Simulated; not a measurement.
# PbO8Cu6, PBE +U: a self-consistent calculation at fixed positions

Program: an electronic-structure code (development build), plane waves with its own PAW datasets. The cell matches entry 2102005 of the Crystallography Open Database, at 0.963 times its volume per atom.

## Input

Lengths are in Å, energies in eV and positions fractional. Keys for the starting density, mixing and convergence are left out.

```yaml
crystal:
  lattice:
    - [0.0, 4.25686383, 4.25686383]
    - [4.25686383, 0.0, 4.25686383]
    - [4.25686383, 4.25686383, 0.0]
  atoms:
    - { symbol: Pb, position: [0.0, 0.0, 0.0] }
    - { symbol: O, position: [0.748, 0.252, 0.252] }
    - { symbol: O, position: [0.252, 0.748, 0.252] }
    - { symbol: O, position: [0.252, 0.748, 0.748] }
    - { symbol: O, position: [0.748, 0.252, 0.748] }
    - { symbol: O, position: [0.252, 0.252, 0.748] }
    - { symbol: O, position: [0.748, 0.748, 0.252] }
    - { symbol: O, position: [0.25, 0.25, 0.25] }
    - { symbol: O, position: [0.75, 0.75, 0.75] }
    - { symbol: Cu, position: [0.5, 0.0, 0.0] }
    - { symbol: Cu, position: [0.5, 0.0, 0.5] }
    - { symbol: Cu, position: [0.0, 0.5, 0.5] }
    - { symbol: Cu, position: [0.0, 0.5, 0.0] }
    - { symbol: Cu, position: [0.5, 0.5, 0.0] }
    - { symbol: Cu, position: [0.0, 0.0, 0.5] }
kpoints:
  mp_grid: { grid: [4, 4, 4], shift: [0.0, 0.0, 0.0] }
magnetization:
  spin_polarized: true
scf:
  occupations: { method: gaussian, width: 0.05 }
hamiltonian:
  pseudopotentials: { kind: paw }
  xc: pbe
  hubbard:
    projectors: all-electron-ortho-atomic
    sites: [{ species: Cu, l: d, u_eff: 1.73 }]
basis:
  ecutwfc: 420
```

## Result

- Free energy: -56180.2780 eV per cell, -3745.3519 eV per atom (its zero depends on the PAW datasets)
- Energy extrapolated to zero smearing: -56180.2751 eV per cell
- Valence electrons: 176
- k-points at the start of the run: 8
- Spin: collinear, with every site's spin moment under 0.01 μB

Electrons near each atom are the smooth valence density's integral over a sphere (radii in Å: Pb 1.40, O 0.95, Cu 1.40). The spheres may overlap, only waves up to 11 Å⁻¹ are summed, and the values aren't ionic charges.

| Atom | Electrons |
|---|---|
| Pb 1 | 12.38 |
| O 2 | 5.60 |
| O 3 | 5.60 |
| O 4 | 5.60 |
| O 5 | 5.60 |
| O 6 | 5.60 |
| O 7 | 5.60 |
| O 8 | 5.58 |
| O 9 | 5.58 |
| Cu 10 | 18.61 |
| Cu 11 | 18.61 |
| Cu 12 | 18.61 |
| Cu 13 | 18.61 |
| Cu 14 | 18.61 |
| Cu 15 | 18.61 |

Long-wave Fourier components of the smooth valence density, as its integral over the cell times exp(-iG·r), in electrons:

| h k l | d, Å | Re | Im |
|---|---|---|---|
| 0 0 1 | 4.915 | 10.1 | 0.00 |
| 0 1 0 | 4.915 | 10.1 | 0.00 |
| 1 0 0 | 4.915 | 10.1 | 0.00 |
| 1 1 1 | 4.915 | 10.1 | 0.00 |
| 0 1 1 | 4.257 | -22.7 | 0.00 |
| 1 0 1 | 4.257 | -22.7 | 0.00 |
| 1 1 0 | 4.257 | -22.7 | 0.00 |
| 0 1 -1 | 3.010 | -21.5 | 0.00 |
| 1 0 -1 | 3.010 | -21.5 | 0.00 |
| 1 1 2 | 3.010 | -21.5 | 0.00 |
| 1 2 1 | 3.010 | -21.5 | 0.00 |
| 1 -1 0 | 3.010 | -21.5 | 0.00 |
| 2 1 1 | 3.010 | -21.5 | 0.00 |
| 0 1 2 | 2.567 | 6.34 | 0.00 |

This state isn't known to be the ground state.
